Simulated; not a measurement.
# Br2Ba2H2Cd, PBE: a self-consistent calculation at fixed positions

Program: an electronic-structure code (development build), plane waves with its own PAW datasets. The cell is a crystal's, with a point defect. It was generated, and needn't be a real material.

## Input

Lengths are in Å, energies in eV and positions fractional. Keys for the starting density, mixing and convergence are left out.

```yaml
crystal:
  lattice:
    - [4.946143, 0.001202, 0.052178]
    - [0.001202, 4.822861, -0.010478]
    - [0.085082, -0.017085, 7.922078]
  atoms:
    - { symbol: Br, position: [0.281735, 0.2126, 0.647109] }
    - { symbol: Br, position: [0.741219, 0.768451, 0.34099] }
    - { symbol: Ba, position: [0.210237, 0.290417, 0.210718] }
    - { symbol: Ba, position: [0.787667, 0.80666, 0.828434] }
    - { symbol: H, position: [0.725042, 0.23873, 0.027449] }
    - { symbol: H, position: [0.266435, 0.708115, 0.010144] }
    - { symbol: Cd, position: [0.206374, 0.68186, 0.511248] }
kpoints:
  mp_grid: { grid: [4, 4, 3], shift: [0.5, 0.0, 0.5] }
magnetization:
  spin_polarized: false
scf:
  occupations: { method: fermi_dirac }
  lower_state_search: "off"
hamiltonian:
  pseudopotentials: { kind: paw }
  xc: pbe
basis:
  ecutwfc: 420
```

## Result

- Free energy: -25756.3607 eV per cell, -3679.4801 eV per atom (its zero depends on the PAW datasets)
- Energy extrapolated to zero smearing: -25756.3437 eV per cell
- Valence electrons: 56
- k-points at the start of the run: 24
- Spin: not polarised

Electrons near each atom are the smooth valence density's integral over a sphere (radii in Å: Br 1.40, Ba 1.40, H 0.66, Cd 1.40). The spheres may overlap, only waves up to 11 Å⁻¹ are summed, and the values aren't ionic charges.

| Atom | Electrons |
|---|---|
| Br 1 | 6.16 |
| Br 2 | 6.10 |
| Ba 3 | 7.35 |
| Ba 4 | 7.32 |
| H 5 | 0.61 |
| H 6 | 0.61 |
| Cd 7 | 18.95 |

Long-wave Fourier components of the smooth valence density, as its integral over the cell times exp(-iG·r), in electrons:

| h k l | d, Å | Re | Im |
|---|---|---|---|
| 0 0 1 | 7.921 | -17.8 | 0.02 |
| 1 0 0 | 4.945 | 6.09 | -16.4 |
| 0 1 0 | 4.823 | -4.85 | 15.4 |
| 1 0 1 | 4.236 | -4.30 | 16.6 |
| 1 0 -1 | 4.155 | -1.81 | 17.2 |
| 0 1 -1 | 4.127 | 9.51 | -16.1 |
| 0 1 1 | 4.111 | 2.69 | -10.3 |
| 0 0 2 | 3.960 | 7.15 | -1.00 |
| 1 1 0 | 3.454 | -2.06 | 12.4 |
| 1 -1 0 | 3.452 | -1.48 | 4.18 |
| 1 -1 1 | 3.185 | 14.1 | -1.73 |
| 1 1 1 | 3.180 | -9.96 | -6.17 |
| 1 1 -1 | 3.152 | -5.52 | -9.31 |
| 1 -1 -1 | 3.144 | 8.51 | 0.27 |

This state isn't known to be the ground state.
